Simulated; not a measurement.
# SnMnF6, a composed functional: a self-consistent calculation at fixed positions

Program: an electronic-structure code (development build), plane waves with its own PAW datasets. The cell is strained, with displaced atoms. It was generated, and needn't be a real material.

## Input

Lengths are in Å, energies in eV and positions fractional. Keys for the starting density, mixing and convergence are left out.

```yaml
crystal:
  lattice:
    - [2.588077, 4.703823, 0.054169]
    - [-2.544011, 4.678382, -0.035697]
    - [0.063583, -3.118113, 4.551404]
  atoms:
    - { symbol: Sn, position: [0.971009, 0.954897, 0.981578] }
    - { symbol: Mn, position: [0.499464, 0.510315, 0.482938] }
    - { symbol: F, position: [0.451097, 0.802309, 0.222169] }
    - { symbol: F, position: [0.044052, 0.403433, 0.268705] }
    - { symbol: F, position: [0.837912, 0.019126, 0.230644] }
    - { symbol: F, position: [0.596317, 0.180892, 0.746511] }
    - { symbol: F, position: [0.016119, 0.553891, 0.759066] }
    - { symbol: F, position: [0.191613, 0.993898, 0.736626] }
kpoints:
  mp_grid: { grid: [4, 4, 4], shift: [0.0, 0.5, 0.5] }
magnetization:
  spin_polarized: false
scf:
  occupations: { method: fermi_dirac }
  lower_state_search: "off"
hamiltonian:
  pseudopotentials: { kind: paw }
  xc: { exchange: { b88: 0.83, slater: 0.17 }, correlation: lda }
basis:
  ecutwfc: 420
```

## Result

- Free energy: -14863.4838 eV per cell, -1857.9355 eV per atom (its zero depends on the PAW datasets)
- Energy extrapolated to zero smearing: -14863.3410 eV per cell
- Valence electrons: 71
- k-points at the start of the run: 32
- Spin: not polarised

Electrons near each atom are the smooth valence density's integral over a sphere (radii in Å: Sn 1.40, Mn 1.40, F 0.96). The spheres may overlap, only waves up to 11 Å⁻¹ are summed, and the values aren't ionic charges.

| Atom | Electrons |
|---|---|
| Sn 1 | 13.78 |
| Mn 2 | 13.50 |
| F 3 | 6.65 |
| F 4 | 6.65 |
| F 5 | 6.95 |
| F 6 | 6.74 |
| F 7 | 6.80 |
| F 8 | 6.63 |

Long-wave Fourier components of the smooth valence density, as its integral over the cell times exp(-iG·r), in electrons:

| h k l | d, Å | Re | Im |
|---|---|---|---|
| 0 0 1 | 4.556 | -1.08 | 0.01 |
| 1 1 -1 | 4.432 | 4.75 | 5.63 |
| 1 0 0 | 4.332 | 4.57 | 0.47 |
| 0 1 0 | 4.224 | 3.73 | 1.81 |
| 1 1 0 | 3.874 | 15.8 | 3.16 |
| 0 1 -1 | 3.798 | 16.5 | 1.10 |
| 1 0 -1 | 3.714 | 15.1 | 0.39 |
| 1 0 1 | 2.769 | 19.9 | 4.01 |
| 1 1 -2 | 2.757 | 21.5 | 1.85 |
| 2 1 -1 | 2.682 | 2.13 | 7.56 |
| 0 1 1 | 2.681 | 21.0 | 4.47 |
| 1 2 -1 | 2.659 | 3.26 | 2.47 |
| 1 -1 0 | 2.565 | 4.77 | 3.91 |
| 1 1 1 | 2.365 | -7.76 | 3.39 |

This state isn't known to be the ground state.
